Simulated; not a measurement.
# Mn2, a composed functional: a self-consistent calculation at fixed positions

Program: an electronic-structure code (development build), plane waves with its own PAW datasets. The system is an isolated atom, molecule or cluster in a periodic box.

## Input

Lengths are in Å, energies in eV and positions fractional. Keys for the starting density, mixing and convergence are left out.

```yaml
crystal:
  lattice:
    - [11.304662, 0.0, 0.0]
    - [0.0, 11.705324, 0.0]
    - [0.0, 0.0, 13.451899]
  atoms:
    - { symbol: Mn, position: [0.225193, 0.699892, 0.379365] }
    - { symbol: Mn, position: [0.403979, 0.829782, 0.179882] }
kpoints:
  mp_grid: { grid: [1, 1, 1], shift: [0.0, 0.0, 0.0] }
magnetization:
  spin_polarized: false
scf:
  occupations: { method: fermi_dirac }
  lower_state_search: "off"
hamiltonian:
  pseudopotentials: { kind: paw }
  xc:
    exchange: { pbe: { weight: 1.0, kappa: 0.815, mu: 0.1229 } }
    correlation: lyp
basis:
  ecutwfc: 420
```

## Result

- Free energy: -7714.5229 eV per cell, -3857.2614 eV per atom (its zero depends on the PAW datasets)
- Energy extrapolated to zero smearing: -7713.8522 eV per cell
- Valence electrons: 30
- k-points at the start of the run: 1
- Spin: not polarised

Electrons near each atom are the smooth valence density's integral over a sphere (radii in Å: Mn 1.40). The spheres may overlap, only waves up to 11 Å⁻¹ are summed, and the values aren't ionic charges.

| Atom | Electrons |
|---|---|
| Mn 1 | 13.69 |
| Mn 2 | 13.69 |

Long-wave Fourier components of the smooth valence density, as its integral over the cell times exp(-iG·r), in electrons:

| h k l | d, Å | Re | Im |
|---|---|---|---|
| 0 0 1 | 13.452 | -4.40 | -23.4 |
| 0 1 0 | 11.705 | 2.48 | 26.6 |
| 1 0 0 | 11.305 | -9.70 | -22.6 |
| 0 1 1 | 8.830 | 26.6 | -7.63 |
| 0 1 -1 | 8.830 | -14.6 | -1.36 |
| 1 0 1 | 8.654 | -23.4 | 15.7 |
| 1 0 -1 | 8.654 | 10.5 | -2.34 |
| 1 1 0 | 8.132 | 14.1 | -7.67 |
| 1 -1 0 | 8.132 | -26.4 | 8.53 |
| 1 1 1 | 6.959 | -16.4 | -20.0 |
| 1 1 -1 | 6.959 | -0.14 | -0.45 |
| 1 -1 1 | 6.959 | 11.7 | 21.5 |
| 1 -1 -1 | 6.959 | -2.47 | -19.5 |
| 0 0 2 | 6.726 | -8.10 | 3.16 |

This state isn't known to be the ground state.
